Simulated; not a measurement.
# Cr2Cl4, PBE: a self-consistent calculation at fixed positions

Program: an electronic-structure code (development build), plane waves with its own PAW datasets. The cell is a known structure type with other elements put in, at an estimated volume. It was generated, and needn't be a real material.

## Input

Lengths are in Å, energies in eV and positions fractional. Keys for the starting density, mixing and convergence are left out.

```yaml
crystal:
  lattice:
    - [5.88741433, 0.0, 0.0]
    - [0.0, 5.88741433, 0.0]
    - [0.0, 0.0, 3.87010168]
  atoms:
    - { symbol: Cr, position: [0.0, 0.0, 0.0], spin: 4.0 }
    - { symbol: Cr, position: [0.5, 0.5, 0.5], spin: 4.0 }
    - { symbol: Cl, position: [0.304, 0.304, 0.0] }
    - { symbol: Cl, position: [0.696, 0.696, 0.0] }
    - { symbol: Cl, position: [0.804, 0.196, 0.5] }
    - { symbol: Cl, position: [0.196, 0.804, 0.5] }
kpoints:
  mp_grid: { grid: [3, 3, 5], shift: [0.5, 0.5, 0.5] }
magnetization:
  spin_polarized: true
scf:
  occupations: { method: fermi_dirac }
hamiltonian:
  pseudopotentials: { kind: paw }
  xc: pbe
basis:
  ecutwfc: 420
```

## Result

- Free energy: -11078.9214 eV per cell, -1846.4869 eV per atom (its zero depends on the PAW datasets)
- Energy extrapolated to zero smearing: -11078.8717 eV per cell
- Valence electrons: 56
- k-points at the start of the run: 9
- Spin: collinear
- Total spin moment of the cell: about 8.0 μB

Electrons near each atom are the smooth valence density's integral over a sphere (radii in Å: Cr 1.40, Cl 1.28). The spheres may overlap, only waves up to 11 Å⁻¹ are summed, and the values aren't ionic charges. The spin moments are the program's own, from other spheres that don't overlap.

| Atom | Electrons | Spin moment, μB |
|---|---|---|
| Cr 1 | 12.92 | 3.53 |
| Cr 2 | 12.92 | 3.53 |
| Cl 3 | 6.25 | -0.01 |
| Cl 4 | 6.25 | -0.01 |
| Cl 5 | 6.25 | -0.01 |
| Cl 6 | 6.25 | -0.01 |

Long-wave Fourier components of the smooth valence density, as the integral over the cell of the density times exp(-iG·r), in electrons:

| h k l | d, Å | Re | Im |
|---|---|---|---|
| 1 1 0 | 4.163 | 24.0 | 0.00 |
| 1 -1 0 | 4.163 | 24.0 | 0.00 |
| 0 1 1 | 3.234 | 14.4 | 0.00 |
| 0 1 -1 | 3.234 | 14.4 | 0.00 |
| 1 0 1 | 3.234 | 14.4 | 0.00 |
| 1 0 -1 | 3.234 | 14.4 | 0.00 |
| 0 2 0 | 2.944 | 7.98 | 0.00 |
| 2 0 0 | 2.944 | 7.98 | 0.00 |
| 1 1 1 | 2.834 | -11.5 | 0.00 |
| 1 1 -1 | 2.834 | -11.5 | 0.00 |
| 1 -1 1 | 2.834 | 11.5 | 0.00 |
| 1 -1 -1 | 2.834 | 11.5 | 0.00 |
| 1 2 0 | 2.633 | 6.73 | 0.00 |
| 1 -2 0 | 2.633 | -6.73 | 0.00 |

This state isn't known to be the ground state.
